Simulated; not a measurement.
# Co2F6K2, r2SCAN: a self-consistent calculation at fixed positions

Program: an electronic-structure code (development build), plane waves with its own PAW datasets. The cell is a known structure type with other elements put in, at an estimated volume. It was generated, and needn't be a real material.

## Input

Lengths are in Å, energies in eV and positions fractional. Keys for the starting density, mixing and convergence are left out.

```yaml
crystal:
  lattice:
    - [0.0, 4.20339578, 4.20339578]
    - [4.20339578, 0.0, 4.20339578]
    - [4.20339578, 4.20339578, 0.0]
  symmetry: { detect: false, time_reversal: true }
  atoms:
    - { symbol: Co, position: [0.0, 0.0, 0.0], spin: 3.0 }
    - { symbol: Co, position: [0.5, 0.5, 0.5], spin: -3.0 }
    - { symbol: F, position: [0.75, 0.25, 0.25] }
    - { symbol: F, position: [0.25, 0.75, 0.75] }
    - { symbol: F, position: [0.25, 0.75, 0.25] }
    - { symbol: F, position: [0.75, 0.25, 0.75] }
    - { symbol: F, position: [0.25, 0.25, 0.75] }
    - { symbol: F, position: [0.75, 0.75, 0.25] }
    - { symbol: K, position: [0.25, 0.25, 0.25] }
    - { symbol: K, position: [0.75, 0.75, 0.75] }
kpoints:
  mp_grid: { grid: [4, 4, 4], shift: [0.0, 0.0, 0.0] }
magnetization:
  spin_polarized: true
scf:
  occupations: { method: gaussian, width: 0.0103 }
hamiltonian:
  pseudopotentials: { kind: paw }
  xc: r2scan
basis:
  ecutwfc: 500
```

## Result

- Free energy: -18215.0377 eV per cell, -1821.5038 eV per atom (its zero depends on the PAW datasets)
- Energy extrapolated to zero smearing: -18215.0377 eV per cell
- Valence electrons: 94
- k-points at the start of the run: 36
- Spin: collinear
- Total spin moment of the cell: about 0.0 μB

Electrons near each atom are the smooth valence density's integral over a sphere (radii in Å: Co 1.39, F 0.96, K 1.40). The spheres may overlap, only waves up to 11 Å⁻¹ are summed, and the values aren't ionic charges. The spin moments are the program's own, from other spheres that don't overlap.

| Atom | Electrons | Spin moment, μB |
|---|---|---|
| Co 1 | 16.15 | 2.63 |
| Co 2 | 16.15 | -2.63 |
| F 3 | 6.72 | 0.00 |
| F 4 | 6.72 | 0.00 |
| F 5 | 6.72 | 0.00 |
| F 6 | 6.72 | 0.00 |
| F 7 | 6.72 | 0.00 |
| F 8 | 6.72 | 0.00 |
| K 9 | 7.82 | 0.00 |
| K 10 | 7.82 | 0.00 |

Long-wave Fourier components of the smooth valence density, as its integral over the cell times exp(-iG·r), in electrons:

| h k l | d, Å | Re | Im |
|---|---|---|---|
| 0 1 1 | 4.203 | 27.9 | 0.00 |
| 1 0 1 | 4.203 | 27.9 | 0.00 |
| 1 1 0 | 4.203 | 27.9 | 0.00 |
| 0 1 -1 | 2.972 | 23.6 | 0.00 |
| 1 0 -1 | 2.972 | 23.6 | 0.00 |
| 1 1 2 | 2.972 | 23.6 | 0.00 |
| 1 2 1 | 2.972 | 23.7 | 0.00 |
| 1 -1 0 | 2.972 | 23.6 | 0.00 |
| 2 1 1 | 2.972 | 23.6 | 0.00 |
| 0 1 2 | 2.535 | -0.04 | 0.00 |
| 0 2 1 | 2.535 | 0.03 | 0.00 |
| 1 1 -1 | 2.535 | 0.04 | 0.00 |
| 1 2 0 | 2.535 | 0.03 | 0.00 |
| 1 2 2 | 2.535 | -0.03 | 0.00 |

This state isn't known to be the ground state.
